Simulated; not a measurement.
# Ge2HgAu4, PBE with spin-orbit coupling: a self-consistent calculation at fixed positions

Program: an electronic-structure code (development build), plane waves with its own PAW datasets. The cell is a known structure type with other elements put in, at an estimated volume, with no exact symmetry. It was generated, and needn't be a real material.

## Input

Lengths are in Å, energies in eV and positions fractional. Keys for the starting density, mixing and convergence are left out.

```yaml
crystal:
  lattice:
    - [0.07764441, 5.40383727, 0.12476673]
    - [5.6511146, 0.07764441, -0.08579723]
    - [2.95016367, 2.61599422, -5.51738268]
  atoms:
    - { symbol: Ge, position: [0.740748, 0.244468, 0.507964] }
    - { symbol: Hg, position: [0.000694, 0.023187, 0.996304] }
    - { symbol: Au, position: [0.373931, 0.425942, 0.723978] }
    - { symbol: Au, position: [0.598631, 0.103155, 0.25632] }
    - { symbol: Au, position: [0.914185, 0.862904, 0.7384] }
    - { symbol: Au, position: [0.119512, 0.631794, 0.270757] }
    - { symbol: Ge, position: [0.510954, 0.49706, 0.00712] }
kpoints:
  mp_grid: { grid: [4, 4, 3], shift: [0.5, 0.5, 0.5] }
magnetization:
  noncollinear: true
  spin_orbit: true
scf:
  occupations: { method: fermi_dirac }
hamiltonian:
  pseudopotentials: { kind: paw_fr }
  xc: pbe
basis:
  ecutwfc: 420
```

## Result

- Free energy: -75187.8447 eV per cell, -10741.1207 eV per atom (its zero depends on the PAW datasets)
- Energy extrapolated to zero smearing: -75187.7888 eV per cell
- Valence electrons: 124
- k-points at the start of the run: 24
- Spin: spinor wavefunctions, with every site's spin moment under 0.01 μB

Electrons near each atom are the smooth valence density's integral over a sphere (radii in Å: Ge 1.40, Hg 1.40, Au 1.40). The spheres may overlap, only waves up to 11 Å⁻¹ are summed, and the values aren't ionic charges.

| Atom | Electrons |
|---|---|
| Ge 1 | 13.02 |
| Hg 2 | 19.06 |
| Au 3 | 17.91 |
| Au 4 | 18.04 |
| Au 5 | 17.95 |
| Au 6 | 17.94 |
| Ge 7 | 13.17 |

Long-wave Fourier components of the smooth valence density, as its integral over the cell times exp(-iG·r), in electrons:

| h k l | d, Å | Re | Im |
|---|---|---|---|
| 0 0 1 | 5.530 | 10.6 | 0.36 |
| 0 1 1 | 5.095 | 4.30 | 3.72 |
| 0 1 0 | 4.966 | 2.99 | -7.54 |
| 1 0 0 | 4.942 | 5.17 | 7.87 |
| 1 0 1 | 4.765 | 6.00 | -4.00 |
| 1 1 1 | 3.960 | 14.5 | 1.82 |
| 1 -1 0 | 3.846 | 13.2 | -0.55 |
| 1 -1 -1 | 3.242 | 33.8 | -46.5 |
| 1 1 0 | 3.238 | 35.3 | 46.9 |
| 1 1 2 | 3.202 | 32.1 | -51.4 |
| 0 1 2 | 3.133 | 1.02 | -14.6 |
| 1 0 -1 | 3.112 | 2.86 | -11.0 |
| 1 -1 1 | 3.080 | 30.0 | 46.6 |
| 0 1 -1 | 3.043 | 6.04 | 10.4 |

This state isn't known to be the ground state.
